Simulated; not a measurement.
# Ta3O7SmBa2, a composed functional: a self-consistent calculation at fixed positions

Program: an electronic-structure code (development build), plane waves with its own PAW datasets. The cell is a known structure type with other elements put in, at an estimated volume. It was generated, and needn't be a real material.

## Input

Lengths are in Å, energies in eV and positions fractional. Keys for the starting density, mixing and convergence are left out.

```yaml
crystal:
  lattice:
    - [3.930955, 0.0, 0.0]
    - [0.0, 3.988132, 0.0]
    - [0.0, 0.0, 11.980733]
  atoms:
    - { symbol: Ta, position: [0.0, 0.0, 0.0] }
    - { symbol: O, position: [0.0, 0.5, 0.0] }
    - { symbol: Sm, position: [0.5, 0.5, 0.5] }
    - { symbol: O, position: [0.5, 0.0, 0.361] }
    - { symbol: O, position: [0.5, 0.0, 0.639] }
    - { symbol: O, position: [0.0, 0.5, 0.357] }
    - { symbol: O, position: [0.0, 0.5, 0.643] }
    - { symbol: Ta, position: [0.0, 0.0, 0.35] }
    - { symbol: Ta, position: [0.0, 0.0, 0.65] }
    - { symbol: O, position: [0.0, 0.0, 0.166] }
    - { symbol: O, position: [0.0, 0.0, 0.834] }
    - { symbol: Ba, position: [0.5, 0.5, 0.1824] }
    - { symbol: Ba, position: [0.5, 0.5, 0.8176] }
kpoints:
  mp_grid: { grid: [5, 5, 2], shift: [0.5, 0.5, 0.5] }
magnetization:
  spin_polarized: false
scf:
  occupations: { method: fermi_dirac }
  lower_state_search: "off"
hamiltonian:
  pseudopotentials: { kind: paw }
  xc:
    exchange: { pbe: { weight: 1.0, kappa: 0.991, mu: 0.177 } }
    correlation: lyp
basis:
  ecutwfc: 420
```

## Result

- Free energy: -53554.1165 eV per cell, -4119.5474 eV per atom (its zero depends on the PAW datasets)
- Energy extrapolated to zero smearing: -53553.7606 eV per cell
- Valence electrons: 117
- k-points at the start of the run: 9
- Spin: not polarised

Electrons near each atom are the smooth valence density's integral over a sphere (radii in Å: Ta 1.40, O 0.95, Sm 1.40, Ba 1.40). The spheres may overlap, only waves up to 11 Å⁻¹ are summed, and the values aren't ionic charges.

| Atom | Electrons |
|---|---|
| Ta 1 | 11.68 |
| O 2 | 5.78 |
| Sm 3 | 13.82 |
| O 4 | 5.84 |
| O 5 | 5.84 |
| O 6 | 5.82 |
| O 7 | 5.82 |
| Ta 8 | 11.87 |
| Ta 9 | 11.87 |
| O 10 | 5.75 |
| O 11 | 5.75 |
| Ba 12 | 7.48 |
| Ba 13 | 7.48 |

Long-wave Fourier components of the smooth valence density, as its integral over the cell times exp(-iG·r), in electrons:

| h k l | d, Å | Re | Im |
|---|---|---|---|
| 0 0 1 | 11.981 | -12.9 | 0.00 |
| 0 0 2 | 5.990 | 3.54 | 0.00 |
| 0 0 3 | 3.994 | 16.6 | 0.00 |
| 0 1 0 | 3.988 | 9.60 | 0.00 |
| 1 0 0 | 3.931 | 19.5 | 0.00 |
| 0 1 1 | 3.784 | 4.88 | 0.00 |
| 0 1 -1 | 3.784 | 4.88 | 0.00 |
| 1 0 1 | 3.735 | 15.0 | 0.00 |
| 1 0 -1 | 3.735 | 15.0 | 0.00 |
| 0 1 2 | 3.320 | -10.1 | 0.00 |
| 0 1 -2 | 3.320 | -10.1 | 0.00 |
| 1 0 2 | 3.287 | -1.86 | 0.00 |
| 1 0 -2 | 3.287 | -1.86 | 0.00 |
| 0 0 4 | 2.995 | -12.4 | 0.00 |

This state isn't known to be the ground state.
